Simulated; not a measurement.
# Ga4Tb, r2SCAN: a self-consistent calculation at fixed positions

Program: an electronic-structure code (development build), plane waves with its own PAW datasets. The cell is a known structure type with other elements put in, then strained and with its atoms displaced. It was generated, and needn't be a real material.

## Input

Lengths are in Å, energies in eV and positions fractional. Keys for the starting density, mixing and convergence are left out.

```yaml
crystal:
  lattice:
    - [-0.003143, 4.360587, -0.004985]
    - [4.364521, -0.003143, -0.001318]
    - [2.182446, 2.185363, -5.826952]
  atoms:
    - { symbol: Ga, position: [0.78939, 0.239636, 0.48487] }
    - { symbol: Ga, position: [0.196556, 0.782082, 0.492005] }
    - { symbol: Tb, position: [0.004426, 0.969578, 0.997038] }
    - { symbol: Ga, position: [0.396679, 0.379705, 0.228134] }
    - { symbol: Ga, position: [0.571545, 0.620679, 0.781222] }
kpoints:
  mp_grid: { grid: [5, 5, 3], shift: [0.5, 0.0, 0.5] }
magnetization:
  spin_polarized: false
scf:
  occupations: { method: fermi_dirac }
  lower_state_search: standard
hamiltonian:
  pseudopotentials: { kind: paw }
  xc: r2scan
basis:
  ecutwfc: 500
```

## Result

- Free energy: -25114.1004 eV per cell, -5022.8201 eV per atom (its zero depends on the PAW datasets)
- Energy extrapolated to zero smearing: -25113.9932 eV per cell
- Valence electrons: 71
- k-points at the start of the run: 38
- Spin: not polarised

Electrons near each atom are the smooth valence density's integral over a sphere (radii in Å: Ga 1.40, Tb 1.40). The spheres may overlap, only waves up to 11 Å⁻¹ are summed, and the values aren't ionic charges.

| Atom | Electrons |
|---|---|
| Ga 1 | 11.99 |
| Ga 2 | 11.99 |
| Tb 3 | 16.69 |
| Ga 4 | 12.13 |
| Ga 5 | 12.02 |

Long-wave Fourier components of the smooth valence density, as its integral over the cell times exp(-iG·r), in electrons:

| h k l | d, Å | Re | Im |
|---|---|---|---|
| 0 0 1 | 5.824 | -3.14 | -1.49 |
| 0 1 1 | 4.088 | -6.30 | 3.44 |
| 1 0 1 | 4.087 | -5.27 | -1.76 |
| 0 1 0 | 4.086 | 1.25 | 2.53 |
| 1 0 0 | 4.081 | 2.17 | -1.93 |
| 1 -1 0 | 3.087 | 12.7 | -2.65 |
| 1 1 1 | 3.083 | 11.6 | 2.52 |
| 0 0 2 | 2.912 | 12.0 | 4.00 |
| 1 0 2 | 2.903 | 27.0 | 1.40 |
| 0 1 2 | 2.902 | 22.4 | 2.32 |
| 0 1 -1 | 2.900 | 19.1 | 2.51 |
| 1 0 -1 | 2.896 | 12.4 | 0.48 |
| 1 -1 1 | 2.729 | 25.4 | 0.72 |
| 1 1 2 | 2.727 | 28.7 | 4.24 |

This state isn't known to be the ground state.
